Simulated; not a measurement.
# Sc3Ag3Sn3, PBE: a self-consistent calculation at fixed positions

Program: an electronic-structure code (development build), plane waves with its own PAW datasets. The cell is strained, with displaced atoms. It was generated, and needn't be a real material.

## Input

Lengths are in Å, energies in eV and positions fractional. Keys for the starting density, mixing and convergence are left out.

```yaml
crystal:
  lattice:
    - [3.629246, 6.216764, 0.126702]
    - [-3.615731, 6.208961, -0.157676]
    - [0.174233, -0.010956, 4.26839]
  atoms:
    - { symbol: Sc, position: [0.573512, 0.440224, 0.464486] }
    - { symbol: Sc, position: [0.416424, 0.004287, 0.490705] }
    - { symbol: Sc, position: [0.0055, 0.560542, 0.498997] }
    - { symbol: Ag, position: [0.232745, 0.773521, 0.007435] }
    - { symbol: Ag, position: [0.72582, 0.011849, 0.006588] }
    - { symbol: Ag, position: [0.013683, 0.241237, 0.989139] }
    - { symbol: Sn, position: [0.688732, 0.652175, 0.01555] }
    - { symbol: Sn, position: [0.330134, 0.329803, 0.05343] }
    - { symbol: Sn, position: [0.029163, 0.986265, 0.513313] }
kpoints:
  mp_grid: { grid: [3, 3, 4], shift: [0.0, 0.5, 0.5] }
magnetization:
  spin_polarized: false
scf:
  occupations: { method: fermi_dirac }
  lower_state_search: "off"
hamiltonian:
  pseudopotentials: { kind: paw }
  xc: pbe
basis:
  ecutwfc: 420
```

## Result

- Free energy: -47254.8122 eV per cell, -5250.5347 eV per atom (its zero depends on the PAW datasets)
- Energy extrapolated to zero smearing: -47254.7702 eV per cell
- Valence electrons: 132
- k-points at the start of the run: 18
- Spin: not polarised

Electrons near each atom are the smooth valence density's integral over a sphere (radii in Å: Sc 1.40, Ag 1.40, Sn 1.40). The spheres may overlap, only waves up to 11 Å⁻¹ are summed, and the values aren't ionic charges.

| Atom | Electrons |
|---|---|
| Sc 1 | 9.41 |
| Sc 2 | 9.47 |
| Sc 3 | 9.48 |
| Ag 4 | 18.21 |
| Ag 5 | 18.15 |
| Ag 6 | 18.25 |
| Sn 7 | 12.50 |
| Sn 8 | 12.55 |
| Sn 9 | 12.49 |

Long-wave Fourier components of the smooth valence density, as the integral over the cell of the density times exp(-iG·r), in electrons:

| h k l | d, Å | Re | Im |
|---|---|---|---|
| 1 0 0 | 6.254 | 10.7 | -4.01 |
| 0 1 0 | 6.241 | 11.7 | -1.32 |
| 1 1 0 | 6.213 | 6.74 | -3.36 |
| 0 0 1 | 4.258 | 31.9 | -6.24 |
| 0 1 -1 | 3.641 | 5.02 | -5.36 |
| 1 0 1 | 3.634 | 0.45 | 7.51 |
| 1 -1 0 | 3.614 | 4.77 | 7.96 |
| 2 1 0 | 3.597 | 4.36 | -22.1 |
| 1 2 0 | 3.590 | 8.44 | 18.2 |
| 1 1 -1 | 3.521 | -3.67 | -0.01 |
| 1 1 1 | 3.504 | 2.53 | 2.19 |
| 1 0 -1 | 3.416 | 2.96 | -3.21 |
| 0 1 1 | 3.406 | 2.96 | 1.24 |
| 2 0 0 | 3.127 | -1.49 | -10.7 |

This state isn't known to be the ground state.
